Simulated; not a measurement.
# KNb, a composed functional: a self-consistent calculation at fixed positions

Program: an electronic-structure code (development build), plane waves with its own PAW datasets. The cell is a known structure type with other elements put in, at an estimated volume. It was generated, and needn't be a real material.

## Input

Lengths are in Å, energies in eV and positions fractional. Keys for the starting density, mixing and convergence are left out.

```yaml
crystal:
  lattice:
    - [0.0, 3.116517, 3.116517]
    - [3.116517, 0.0, 3.116517]
    - [3.116517, 3.116517, 0.0]
  atoms:
    - { symbol: K, position: [0.0, 0.0, 0.0] }
    - { symbol: Nb, position: [0.5, 0.5, 0.5], spin: 1.0 }
kpoints:
  mp_grid: { grid: [3, 3, 3], shift: [0, 0, 0] }
magnetization:
  spin_polarized: true
scf:
  occupations: { method: fermi_dirac }
hamiltonian:
  pseudopotentials: { kind: paw }
  xc:
    exchange: pbe
    correlation: pbe
    exx: { coeff: 0.157, omega: 0.234 }
basis:
  ecutwfc: 420
```

## Result

The hybrid ran on the mesh above. Its free energy and density were then corrected to a 5×5×5 mesh, by adding the change that a PBE run showed between the two meshes.

- Free energy: -6086.3193 eV per cell, -3043.1596 eV per atom (its zero depends on the PAW datasets)
- Valence electrons: 22
- k-points at the start of the run: 4
- Spin: collinear
- Total spin moment of the cell: about 4.3 μB

Electrons near each atom are the smooth valence density's integral over a sphere (radii in Å: K 1.40, Nb 1.40). The spheres may overlap, only waves up to 11 Å⁻¹ are summed, and the values aren't ionic charges. The spin moments are the program's own, from other spheres that don't overlap.

| Atom | Electrons | Spin moment, μB |
|---|---|---|
| K 1 | 8.01 | 0.24 |
| Nb 2 | 11.20 | 3.15 |

Long-wave Fourier components of the smooth valence density, as its integral over the cell times exp(-iG·r), in electrons:

| h k l | d, Å | Re | Im |
|---|---|---|---|
| 0 1 0 | 3.599 | -2.32 | 0.00 |
| 1 0 0 | 3.599 | -2.32 | 0.00 |
| 0 0 1 | 3.599 | -2.32 | 0.00 |
| 1 1 1 | 3.599 | -2.32 | 0.00 |
| 0 1 1 | 3.116 | 12.3 | 0.00 |
| 1 0 1 | 3.116 | 12.3 | 0.00 |
| 1 1 0 | 3.116 | 12.3 | 0.00 |
| 0 1 -1 | 2.204 | 8.07 | 0.00 |
| 1 0 -1 | 2.204 | 8.07 | 0.00 |
| 1 2 1 | 2.204 | 8.07 | 0.00 |
| 1 -1 0 | 2.204 | 8.07 | 0.00 |
| 2 1 1 | 2.204 | 8.07 | 0.00 |
| 1 1 2 | 2.204 | 8.07 | 0.00 |
| 0 2 1 | 1.879 | -0.77 | 0.00 |

This state isn't known to be the ground state.
